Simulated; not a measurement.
# Cl6Pt2, r2SCAN: a self-consistent calculation at fixed positions

Program: an electronic-structure code (development build), plane waves with its own PAW datasets. The cell is a known structure type with other elements put in, at an estimated volume. It was generated, and needn't be a real material.

## Input

Lengths are in Å, energies in eV and positions fractional. Keys for the starting density, mixing and convergence are left out.

```yaml
crystal:
  lattice:
    - [6.122592, 0.0, 0.0]
    - [-3.061296, 5.302325, 0.0]
    - [0.0, 0.0, 5.650778]
  atoms:
    - { symbol: Cl, position: [0.31, 0.0, 0.25] }
    - { symbol: Cl, position: [0.31, 0.31, 0.75] }
    - { symbol: Cl, position: [0.0, 0.31, 0.25] }
    - { symbol: Cl, position: [0.69, 0.0, 0.75] }
    - { symbol: Cl, position: [0.69, 0.69, 0.25] }
    - { symbol: Cl, position: [0.0, 0.69, 0.75] }
    - { symbol: Pt, position: [0.0, 0.0, 0.0] }
    - { symbol: Pt, position: [0.0, 0.0, 0.5] }
kpoints:
  mp_grid: { grid: [4, 4, 3], shift: [0.0, 0.0, 0.0] }
magnetization:
  spin_polarized: false
scf:
  occupations: { method: fermi_dirac }
  lower_state_search: "off"
hamiltonian:
  pseudopotentials: { kind: paw }
  xc: r2scan
basis:
  ecutwfc: 500
```

## Result

- Free energy: -31577.7012 eV per cell, -3947.2126 eV per atom (its zero depends on the PAW datasets)
- Energy extrapolated to zero smearing: -31577.5859 eV per cell
- Valence electrons: 78
- k-points at the start of the run: 8
- Spin: not polarised

Electrons near each atom are the smooth valence density's integral over a sphere (radii in Å: Cl 1.28, Pt 1.40). The spheres may overlap, only waves up to 11 Å⁻¹ are summed, and the values aren't ionic charges.

| Atom | Electrons |
|---|---|
| Cl 1 | 6.28 |
| Cl 2 | 6.28 |
| Cl 3 | 6.28 |
| Cl 4 | 6.28 |
| Cl 5 | 6.28 |
| Cl 6 | 6.28 |
| Pt 7 | 17.20 |
| Pt 8 | 17.20 |

Long-wave Fourier components of the smooth valence density, as the integral over the cell of the density times exp(-iG·r), in electrons:

| h k l | d, Å | Re | Im |
|---|---|---|---|
| 1 0 0 | 5.302 | 32.8 | 0.00 |
| 0 1 0 | 5.302 | 32.8 | 0.00 |
| 1 -1 0 | 5.302 | 32.8 | 0.00 |
| 1 1 0 | 3.061 | 11.6 | 0.00 |
| 2 -1 0 | 3.061 | 11.6 | 0.00 |
| 1 -2 0 | 3.061 | 11.6 | 0.00 |
| 0 0 2 | 2.825 | 1.34 | 0.00 |
| 1 1 1 | 2.692 | -14.7 | 0.00 |
| 1 1 -1 | 2.692 | 14.7 | 0.00 |
| 2 -1 1 | 2.692 | 14.7 | 0.00 |
| 2 -1 -1 | 2.692 | -14.7 | 0.00 |
| 1 -2 1 | 2.692 | -14.7 | 0.00 |
| 1 -2 -1 | 2.692 | 14.7 | 0.00 |
| 2 0 0 | 2.651 | 16.1 | 0.00 |

This state isn't known to be the ground state.
